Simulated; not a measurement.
# Rb2Cl6V2Br, PBE +U: a self-consistent calculation at fixed positions

Program: an electronic-structure code (development build), plane waves with its own PAW datasets. The cell is a crystal's, with a point defect. It was generated, and needn't be a real material.

## Input

Lengths are in Å, energies in eV and positions fractional. Keys for the starting density, mixing and convergence are left out.

```yaml
crystal:
  lattice:
    - [7.600657, 0.024683, -0.063956]
    - [-3.778952, 6.264028, -0.027451]
    - [-0.054286, -0.058247, 6.144441]
  atoms:
    - { symbol: Rb, position: [0.329719, 0.666019, 0.756009] }
    - { symbol: Rb, position: [0.666722, 0.340852, 0.269382] }
    - { symbol: Cl, position: [0.156995, 0.314362, 0.267134] }
    - { symbol: Cl, position: [0.845048, 0.167264, 0.76144] }
    - { symbol: Cl, position: [0.67842, 0.835453, 0.251988] }
    - { symbol: Cl, position: [0.827096, 0.675078, 0.753842] }
    - { symbol: Cl, position: [0.175219, 0.844608, 0.256241] }
    - { symbol: Cl, position: [0.326833, 0.164944, 0.744942] }
    - { symbol: V, position: [0.99373, 0.995544, 0.996838], spin: 2.0 }
    - { symbol: V, position: [0.000283, 0.998101, 0.508933], spin: -2.0 }
    - { symbol: Br, position: [0.398922, 0.761915, 0.263152] }
kpoints:
  mp_grid: { grid: [3, 3, 3], shift: [0.5, 0.5, 0.5] }
magnetization:
  spin_polarized: true
scf:
  occupations: { method: cold, width: 0.0207 }
  lower_state_search: "off"
hamiltonian:
  pseudopotentials: { kind: paw }
  xc: pbe
  hubbard:
    projectors: all-electron-ortho-atomic
    sites: [{ species: V, l: d, u_eff: 6.24 }]
total_charge: -1
basis:
  ecutwfc: 420
```

## Result

- Free energy: -21615.3279 eV per cell, -1965.0298 eV per atom (its zero depends on the PAW datasets)
- Energy extrapolated to zero smearing: -21615.3279 eV per cell
- Valence electrons: 94
- k-points at the start of the run: 14
- Spin: collinear
- Total spin moment of the cell: about 0.0 μB

Electrons near each atom are the smooth valence density's integral over a sphere (radii in Å: Rb 1.40, Cl 1.28, V 1.40, Br 1.40). The spheres may overlap, only waves up to 11 Å⁻¹ are summed, and the values aren't ionic charges. The spin moments are the program's own, from other spheres that don't overlap.

| Atom | Electrons | Spin moment, μB |
|---|---|---|
| Rb 1 | 7.47 | 0.00 |
| Rb 2 | 7.44 | 0.00 |
| Cl 3 | 6.32 | 0.00 |
| Cl 4 | 6.28 | -0.01 |
| Cl 5 | 6.71 | 0.00 |
| Cl 6 | 6.30 | 0.00 |
| Cl 7 | 6.52 | 0.00 |
| Cl 8 | 6.27 | 0.00 |
| V 9 | 12.08 | 3.00 |
| V 10 | 12.11 | -3.02 |
| Br 11 | 7.08 | 0.01 |

Long-wave Fourier components of the smooth valence density, as its integral over the cell times exp(-iG·r), in electrons:

| h k l | d, Å | Re | Im |
|---|---|---|---|
| 1 0 0 | 6.519 | 18.5 | -3.07 |
| 1 -1 0 | 6.482 | 20.3 | 4.17 |
| 0 1 0 | 6.275 | 23.5 | 5.61 |
| 0 0 1 | 6.143 | -1.62 | -4.33 |
| 1 0 -1 | 4.527 | 1.52 | -3.52 |
| 1 -1 -1 | 4.470 | -1.19 | -2.84 |
| 1 -1 1 | 4.448 | 1.27 | 4.53 |
| 0 1 -1 | 4.432 | -2.38 | 0.77 |
| 1 0 1 | 4.417 | -0.42 | 5.45 |
| 0 1 1 | 4.349 | 3.07 | 0.86 |
| 2 -1 0 | 3.800 | 24.9 | 1.69 |
| 1 1 0 | 3.675 | 22.5 | -4.06 |
| 1 -2 0 | 3.655 | 23.1 | 2.74 |
| 2 0 0 | 3.260 | 1.83 | 4.17 |

This state isn't known to be the ground state.
